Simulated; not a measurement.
# WF6Ca, r2SCAN: a self-consistent calculation at fixed positions

Program: an electronic-structure code (development build), plane waves with its own PAW datasets. The cell is a known structure type with other elements put in, at an estimated volume. It was generated, and needn't be a real material.

## Input

Lengths are in Å, energies in eV and positions fractional. Keys for the starting density, mixing and convergence are left out.

```yaml
crystal:
  lattice:
    - [5.235997, 0.0, 0.0]
    - [-2.617999, 4.534513, 0.0]
    - [-2.617999, 1.511504, 4.922906]
  atoms:
    - { symbol: W, position: [0.0, 0.0, 0.0] }
    - { symbol: F, position: [0.245, 0.095, 0.79] }
    - { symbol: F, position: [0.905, 0.36, 0.79] }
    - { symbol: F, position: [0.64, 0.755, 0.79] }
    - { symbol: F, position: [0.755, 0.905, 0.21] }
    - { symbol: F, position: [0.095, 0.64, 0.21] }
    - { symbol: F, position: [0.36, 0.245, 0.21] }
    - { symbol: Ca, position: [0.5, 0.5, 0.5] }
kpoints:
  mp_grid: { grid: [4, 4, 4], shift: [0.0, 0.0, 0.5] }
magnetization:
  spin_polarized: false
scf:
  occupations: { method: fermi_dirac, width: 0.0874 }
  lower_state_search: "off"
hamiltonian:
  pseudopotentials: { kind: paw }
  xc: r2scan
basis:
  ecutwfc: 500
```

## Result

- Free energy: -17084.2623 eV per cell, -2135.5328 eV per atom (its zero depends on the PAW datasets)
- Energy extrapolated to zero smearing: -17084.1074 eV per cell
- Valence electrons: 66
- k-points at the start of the run: 12
- Spin: not polarised

Electrons near each atom are the smooth valence density's integral over a sphere (radii in Å: W 1.40, F 0.96, Ca 1.40). The spheres may overlap, only waves up to 11 Å⁻¹ are summed, and the values aren't ionic charges.

| Atom | Electrons |
|---|---|
| W 1 | 13.61 |
| F 2 | 6.82 |
| F 3 | 6.82 |
| F 4 | 6.82 |
| F 5 | 6.82 |
| F 6 | 6.82 |
| F 7 | 6.82 |
| Ca 8 | 8.55 |

Long-wave Fourier components of the smooth valence density, as its integral over the cell times exp(-iG·r), in electrons:

| h k l | d, Å | Re | Im |
|---|---|---|---|
| 0 0 1 | 4.923 | 12.6 | 0.00 |
| 0 1 0 | 4.335 | 5.38 | 0.00 |
| 1 0 0 | 4.335 | 5.38 | 0.00 |
| 1 -1 -1 | 4.335 | 5.38 | 0.00 |
| 0 1 1 | 3.864 | 20.2 | 0.00 |
| 1 0 -1 | 3.864 | 20.2 | 0.00 |
| 1 -1 0 | 3.864 | 20.2 | 0.00 |
| 0 1 -1 | 2.863 | 9.36 | 0.00 |
| 1 0 1 | 2.863 | 9.36 | 0.00 |
| 1 -1 -2 | 2.863 | 9.36 | 0.00 |
| 1 -2 -1 | 2.618 | -3.11 | 0.00 |
| 2 -1 -1 | 2.618 | -3.11 | 0.00 |
| 1 1 0 | 2.618 | -3.11 | 0.00 |
| 1 0 -2 | 2.475 | 0.63 | 0.00 |

This state isn't known to be the ground state.
